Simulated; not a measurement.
# Ca2Sb2N2, PBE: a self-consistent calculation at fixed positions

Program: an electronic-structure code (development build), plane waves with its own PAW datasets. The cell is a known structure type with other elements put in, then strained and with its atoms displaced. It was generated, and needn't be a real material.

## Input

Lengths are in Å, energies in eV and positions fractional. Keys for the starting density, mixing and convergence are left out.

```yaml
crystal:
  lattice:
    - [3.9173, 0.056624, 0.059606]
    - [0.056624, 3.879941, -0.045767]
    - [0.116679, -0.089589, 7.540241]
  atoms:
    - { symbol: Ca, position: [0.004579, 0.999464, 0.253678] }
    - { symbol: Ca, position: [0.991923, 0.986327, 0.757762] }
    - { symbol: Sb, position: [0.512761, 0.495881, 0.992963] }
    - { symbol: Sb, position: [0.517052, 0.486735, 0.500175] }
    - { symbol: "N", position: [0.000503, 0.503951, 0.002184] }
    - { symbol: "N", position: [0.515061, 0.010775, 0.507657] }
kpoints:
  mp_grid: { grid: [5, 5, 3], shift: [0.5, 0.0, 0.5] }
magnetization:
  spin_polarized: false
scf:
  occupations: { method: fermi_dirac }
  lower_state_search: "off"
hamiltonian:
  pseudopotentials: { kind: paw }
  xc: pbe
basis:
  ecutwfc: 420
```

## Result

- Free energy: -17370.1168 eV per cell, -2895.0195 eV per atom (its zero depends on the PAW datasets)
- Energy extrapolated to zero smearing: -17370.0808 eV per cell
- Valence electrons: 60
- k-points at the start of the run: 38
- Spin: not polarised

Electrons near each atom are the smooth valence density's integral over a sphere (radii in Å: Ca 1.40, Sb 1.40, N 1.02). The spheres may overlap, only waves up to 11 Å⁻¹ are summed, and the values aren't ionic charges.

| Atom | Electrons |
|---|---|
| Ca 1 | 8.46 |
| Ca 2 | 8.48 |
| Sb 3 | 13.56 |
| Sb 4 | 13.63 |
| N 5 | 5.00 |
| N 6 | 5.03 |

Long-wave Fourier components of the smooth valence density, as its integral over the cell times exp(-iG·r), in electrons:

| h k l | d, Å | Re | Im |
|---|---|---|---|
| 0 0 1 | 7.536 | 0.23 | 0.77 |
| 1 0 0 | 3.915 | -7.73 | 2.53 |
| 0 1 0 | 3.878 | -7.79 | -0.70 |
| 0 0 2 | 3.768 | 15.5 | 1.39 |
| 1 0 1 | 3.519 | 7.19 | -1.35 |
| 0 1 -1 | 3.483 | -6.93 | 1.13 |
| 1 0 -1 | 3.430 | 8.19 | 0.08 |
| 0 1 1 | 3.414 | -7.83 | 0.71 |
| 1 1 0 | 2.797 | 20.6 | 0.57 |
| 1 0 2 | 2.758 | -26.7 | 1.94 |
| 0 1 -2 | 2.736 | -26.5 | -1.29 |
| 1 -1 0 | 2.715 | 19.9 | -2.73 |
| 1 0 -2 | 2.673 | -25.8 | 1.42 |
| 0 1 2 | 2.670 | -25.9 | -1.64 |

This state isn't known to be the ground state.
